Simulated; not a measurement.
# ReF5ORb2, BLYP: a self-consistent calculation at fixed positions

Program: an electronic-structure code (development build), plane waves with its own PAW datasets. The cell is a crystal's, with a point defect. It was generated, and needn't be a real material.

## Input

Lengths are in Å, energies in eV and positions fractional. Keys for the starting density, mixing and convergence are left out.

```yaml
crystal:
  lattice:
    - [2.946295, 5.150081, -0.026596]
    - [-2.788209, 5.05881, -0.004169]
    - [-0.017656, -0.013983, 4.641705]
  atoms:
    - { symbol: Re, position: [0.98603, 0.017827, 0.99005] }
    - { symbol: F, position: [0.32816, 0.837881, 0.245865] }
    - { symbol: F, position: [0.827577, 0.338623, 0.228818] }
    - { symbol: F, position: [0.82742, 0.834441, 0.228565] }
    - { symbol: O, position: [0.151193, 0.174091, 0.773047] }
    - { symbol: F, position: [0.153125, 0.687096, 0.76748] }
    - { symbol: F, position: [0.682, 0.151604, 0.800916] }
    - { symbol: Rb, position: [0.32387, 0.366134, 0.277999] }
    - { symbol: Rb, position: [0.680501, 0.670242, 0.710126] }
kpoints:
  mp_grid: { grid: [4, 4, 4], shift: [0.0, 0.0, 0.5] }
magnetization:
  spin_polarized: false
scf:
  occupations: { method: methfessel_paxton, width: 0.1718 }
  lower_state_search: "off"
hamiltonian:
  pseudopotentials: { kind: paw }
  xc: blyp
basis:
  ecutwfc: 420
```

## Result

- Free energy: -22079.0888 eV per cell, -2453.2321 eV per atom (its zero depends on the PAW datasets)
- Energy extrapolated to zero smearing: -22079.0766 eV per cell
- Valence electrons: 74
- k-points at the start of the run: 32
- Spin: not polarised

Electrons near each atom are the smooth valence density's integral over a sphere (radii in Å: Re 1.40, F 0.96, O 0.95, Rb 1.40). The spheres may overlap, only waves up to 11 Å⁻¹ are summed, and the values aren't ionic charges.

| Atom | Electrons |
|---|---|
| Re 1 | 14.38 |
| F 2 | 6.70 |
| F 3 | 6.75 |
| F 4 | 6.71 |
| O 5 | 5.56 |
| F 6 | 6.75 |
| F 7 | 6.84 |
| Rb 8 | 7.49 |
| Rb 9 | 7.50 |

Long-wave Fourier components of the smooth valence density, as its integral over the cell times exp(-iG·r), in electrons:

| h k l | d, Å | Re | Im |
|---|---|---|---|
| 1 1 0 | 5.103 | 12.5 | 0.88 |
| 1 0 0 | 5.066 | 13.0 | 2.83 |
| 0 1 0 | 4.932 | 10.9 | 1.07 |
| 0 0 1 | 4.641 | 13.7 | -0.76 |
| 1 1 -1 | 3.443 | 13.2 | 0.87 |
| 1 0 -1 | 3.439 | 10.5 | 0.33 |
| 1 1 1 | 3.424 | 8.78 | 1.72 |
| 1 0 1 | 3.406 | 10.6 | 4.18 |
| 0 1 1 | 3.386 | 12.0 | -1.09 |
| 0 1 -1 | 3.374 | 10.2 | -4.49 |
| 2 1 0 | 2.966 | 6.32 | -0.96 |
| 1 2 0 | 2.886 | 5.60 | -1.70 |
| 1 -1 0 | 2.866 | 3.71 | 2.35 |
| 2 2 0 | 2.551 | -10.7 | -0.60 |

This state isn't known to be the ground state.
